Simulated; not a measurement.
# TaN, PBE: a self-consistent calculation at fixed positions

Program: an electronic-structure code (development build), plane waves with its own PAW datasets. The cell matches entry 2310957 of the Crystallography Open Database, at 1.023 times its volume per atom.

## Input

Lengths are in Å, energies in eV and positions fractional. Keys for the starting density, mixing and convergence are left out.

```yaml
crystal:
  lattice:
    - [0.0, 2.19563, 2.19563]
    - [2.19563, 0.0, 2.19563]
    - [2.19563, 2.19563, 0.0]
  atoms:
    - { symbol: Ta, position: [0.5, 0.5, 0.5] }
    - { symbol: "N", position: [0.0, 0.0, 0.0] }
kpoints:
  mp_grid: { grid: [7, 7, 7], shift: [0.0, 0.0, 0.0] }
magnetization:
  spin_polarized: false
scf:
  occupations: { method: fermi_dirac }
  lower_state_search: "off"
hamiltonian:
  pseudopotentials: { kind: paw }
  xc: pbe
basis:
  ecutwfc: 420
```

## Result

- Free energy: -10317.9497 eV per cell, -5158.9748 eV per atom (its zero depends on the PAW datasets)
- Energy extrapolated to zero smearing: -10317.9363 eV per cell
- Valence electrons: 18
- k-points at the start of the run: 20
- Spin: not polarised

Electrons near each atom are the smooth valence density's integral over a sphere (radii in Å: Ta 1.40, N 1.02). The spheres may overlap, only waves up to 11 Å⁻¹ are summed, and the values aren't ionic charges.

| Atom | Electrons |
|---|---|
| Ta 1 | 11.64 |
| N 2 | 5.14 |

Long-wave Fourier components of the smooth valence density, as its integral over the cell times exp(-iG·r), in electrons:

| h k l | d, Å | Re | Im |
|---|---|---|---|
| 0 0 1 | 2.535 | -2.35 | 0.00 |
| 0 1 0 | 2.535 | -2.35 | 0.00 |
| 1 0 0 | 2.535 | -2.35 | 0.00 |
| 1 1 1 | 2.535 | -2.35 | 0.00 |
| 0 1 1 | 2.196 | 6.56 | 0.00 |
| 1 0 1 | 2.196 | 6.56 | 0.00 |
| 1 1 0 | 2.196 | 6.56 | 0.00 |
| 0 1 -1 | 1.552 | 2.94 | 0.00 |
| 1 0 -1 | 1.552 | 2.94 | 0.00 |
| 1 1 2 | 1.552 | 2.94 | 0.00 |
| 1 2 1 | 1.552 | 2.94 | 0.00 |
| 1 -1 0 | 1.552 | 2.94 | 0.00 |
| 2 1 1 | 1.552 | 2.94 | 0.00 |
| 0 1 2 | 1.324 | -0.21 | 0.00 |

This state isn't known to be the ground state.
